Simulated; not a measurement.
# Cs2Au2Se2S, PBE: a self-consistent calculation at fixed positions

Program: an electronic-structure code (development build), plane waves with its own PAW datasets. The cell is a crystal's, with a point defect. It was generated, and needn't be a real material.

## Input

Lengths are in Å, energies in eV and positions fractional. Keys for the starting density, mixing and convergence are left out.

```yaml
crystal:
  lattice:
    - [3.611574, 4.61063, -0.006576]
    - [3.640242, -4.634445, -0.123227]
    - [0.124314, -0.092807, -7.119709]
  atoms:
    - { symbol: Cs, position: [0.366346, 0.628921, 0.750993] }
    - { symbol: Cs, position: [0.616515, 0.367854, 0.249063] }
    - { symbol: Au, position: [0.998198, 0.000667, 0.998095] }
    - { symbol: Au, position: [0.998135, 0.99728, 0.504364] }
    - { symbol: Se, position: [0.80254, 0.196224, 0.750343] }
    - { symbol: Se, position: [0.188932, 0.797819, 0.246872] }
    - { symbol: S, position: [0.143647, 0.504869, 0.31513] }
kpoints:
  mp_grid: { grid: [3, 3, 3], shift: [0.0, 0.0, 0.5] }
magnetization:
  spin_polarized: false
scf:
  occupations: { method: fermi_dirac }
  lower_state_search: "off"
hamiltonian:
  pseudopotentials: { kind: paw }
  xc: pbe
basis:
  ecutwfc: 420
```

## Result

- Free energy: -49480.6611 eV per cell, -7068.6659 eV per atom (its zero depends on the PAW datasets)
- Energy extrapolated to zero smearing: -49480.6609 eV per cell
- Valence electrons: 94
- k-points at the start of the run: 14
- Spin: not polarised

Electrons near each atom are the smooth valence density's integral over a sphere (radii in Å: Cs 1.40, Au 1.40, Se 1.40, S 1.32). The spheres may overlap, only waves up to 11 Å⁻¹ are summed, and the values aren't ionic charges.

| Atom | Electrons |
|---|---|
| Cs 1 | 6.69 |
| Cs 2 | 6.72 |
| Au 3 | 17.83 |
| Au 4 | 17.79 |
| Se 5 | 15.01 |
| Se 6 | 15.96 |
| S 7 | 6.37 |

Long-wave Fourier components of the smooth valence density, as its integral over the cell times exp(-iG·r), in electrons:

| h k l | d, Å | Re | Im |
|---|---|---|---|
| 0 0 1 | 7.115 | -1.69 | -4.00 |
| 0 1 0 | 5.720 | 28.5 | 0.26 |
| 1 0 0 | 5.688 | 37.0 | -3.50 |
| 1 -1 0 | 4.621 | 6.58 | 3.37 |
| 0 1 1 | 4.556 | 19.3 | 4.78 |
| 1 0 1 | 4.469 | -21.4 | -0.86 |
| 1 0 -1 | 4.417 | 19.4 | 3.07 |
| 0 1 -1 | 4.366 | -15.7 | -4.96 |
| 1 -1 -1 | 3.921 | 22.9 | -3.11 |
| 1 -1 1 | 3.831 | -21.0 | 1.11 |
| 1 1 0 | 3.624 | 57.1 | 4.90 |
| 0 0 2 | 3.557 | -7.76 | 1.66 |
| 1 1 1 | 3.276 | 4.31 | 0.92 |
| 1 1 -1 | 3.184 | -2.26 | -3.27 |

This state isn't known to be the ground state.
